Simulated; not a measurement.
# Li2Mn4Pd8, PBE +U: a self-consistent calculation at fixed positions

Program: an electronic-structure code (development build), plane waves with its own PAW datasets. The cell is a known structure type with other elements put in, at an estimated volume. It was generated, and needn't be a real material.

## Input

Lengths are in Å, energies in eV and positions fractional. Keys for the starting density, mixing and convergence are left out.

```yaml
crystal:
  lattice:
    - [0.0, 4.53201825, 4.53201825]
    - [4.53201825, 0.0, 4.53201825]
    - [4.53201825, 4.53201825, 0.0]
  atoms:
    - { symbol: Li, position: [0.125, 0.125, 0.125] }
    - { symbol: Li, position: [0.875, 0.875, 0.875] }
    - { symbol: Mn, position: [0.5, 0.5, 0.5], spin: 4.5 }
    - { symbol: Mn, position: [0.0, 0.5, 0.5], spin: 4.5 }
    - { symbol: Mn, position: [0.5, 0.5, 0.0], spin: 4.5 }
    - { symbol: Mn, position: [0.5, 0.0, 0.5], spin: 4.5 }
    - { symbol: Pd, position: [0.2629, 0.2629, 0.2629], spin: 1.0 }
    - { symbol: Pd, position: [0.2887, 0.7371, 0.7371], spin: 1.0 }
    - { symbol: Pd, position: [0.2629, 0.2629, 0.7113], spin: 1.0 }
    - { symbol: Pd, position: [0.7371, 0.2887, 0.7371], spin: 1.0 }
    - { symbol: Pd, position: [0.7113, 0.2629, 0.2629], spin: 1.0 }
    - { symbol: Pd, position: [0.7371, 0.7371, 0.7371], spin: 1.0 }
    - { symbol: Pd, position: [0.2629, 0.7113, 0.2629], spin: 1.0 }
    - { symbol: Pd, position: [0.7371, 0.7371, 0.2887], spin: 1.0 }
kpoints:
  mp_grid: { grid: [4, 4, 4], shift: [0.0, 0.0, 0.0] }
magnetization:
  spin_polarized: true
scf:
  occupations: { method: methfessel_paxton, width: 0.0261 }
hamiltonian:
  pseudopotentials: { kind: paw }
  xc: pbe
  hubbard:
    projectors: all-electron-ortho-atomic
    sites: [{ species: Mn, l: d, u_eff: 6.64 }]
basis:
  ecutwfc: 420
```

## Result

- Free energy: -71753.8340 eV per cell, -5125.2739 eV per atom (its zero depends on the PAW datasets)
- Energy extrapolated to zero smearing: -71753.8340 eV per cell
- Valence electrons: 210
- k-points at the start of the run: 36 (the crystal's symmetry wasn't imposed)
- Spin: collinear

Electrons near each atom are the smooth valence density's integral over a sphere (radii in Å: Li 1.40, Mn 1.40, Pd 1.40). The spheres may overlap, only waves up to 11 Å⁻¹ are summed, and the values aren't ionic charges. The spin moments are the program's own, from other spheres that don't overlap.

| Atom | Electrons | Spin moment, μB |
|---|---|---|
| Li 1 | 4.11 | 0.00 |
| Li 2 | 4.11 | 0.00 |
| Mn 3 | 16.47 | 3.71 |
| Mn 4 | 16.47 | 3.71 |
| Mn 5 | 16.47 | -3.71 |
| Mn 6 | 16.47 | -3.71 |
| Pd 7 | 17.99 | -0.07 |
| Pd 8 | 17.99 | -0.07 |
| Pd 9 | 17.99 | 0.07 |
| Pd 10 | 17.99 | 0.07 |
| Pd 11 | 17.99 | -0.07 |
| Pd 12 | 17.99 | -0.07 |
| Pd 13 | 17.99 | 0.07 |
| Pd 14 | 17.99 | 0.07 |

Long-wave Fourier components of the smooth valence density, as its integral over the cell times exp(-iG·r), in electrons:

| h k l | d, Å | Re | Im |
|---|---|---|---|
| 0 0 1 | 5.233 | -37.6 | 0.00 |
| 0 1 0 | 5.233 | -37.6 | 0.00 |
| 1 0 0 | 5.233 | -37.6 | 0.00 |
| 1 1 1 | 5.233 | 37.6 | 0.00 |
| 0 1 -1 | 3.205 | 6.49 | 0.00 |
| 1 0 -1 | 3.205 | 6.48 | 0.00 |
| 1 1 2 | 3.205 | -6.48 | 0.00 |
| 1 -1 0 | 3.205 | 6.48 | 0.00 |
| 1 2 1 | 3.205 | -6.48 | 0.00 |
| 2 1 1 | 3.205 | -6.49 | 0.00 |
| 0 1 2 | 2.733 | -18.3 | 0.00 |
| 0 2 1 | 2.733 | -18.3 | 0.00 |
| 1 0 2 | 2.733 | -18.3 | 0.00 |
| 1 1 -1 | 2.733 | 18.3 | 0.00 |

This state isn't known to be the ground state.
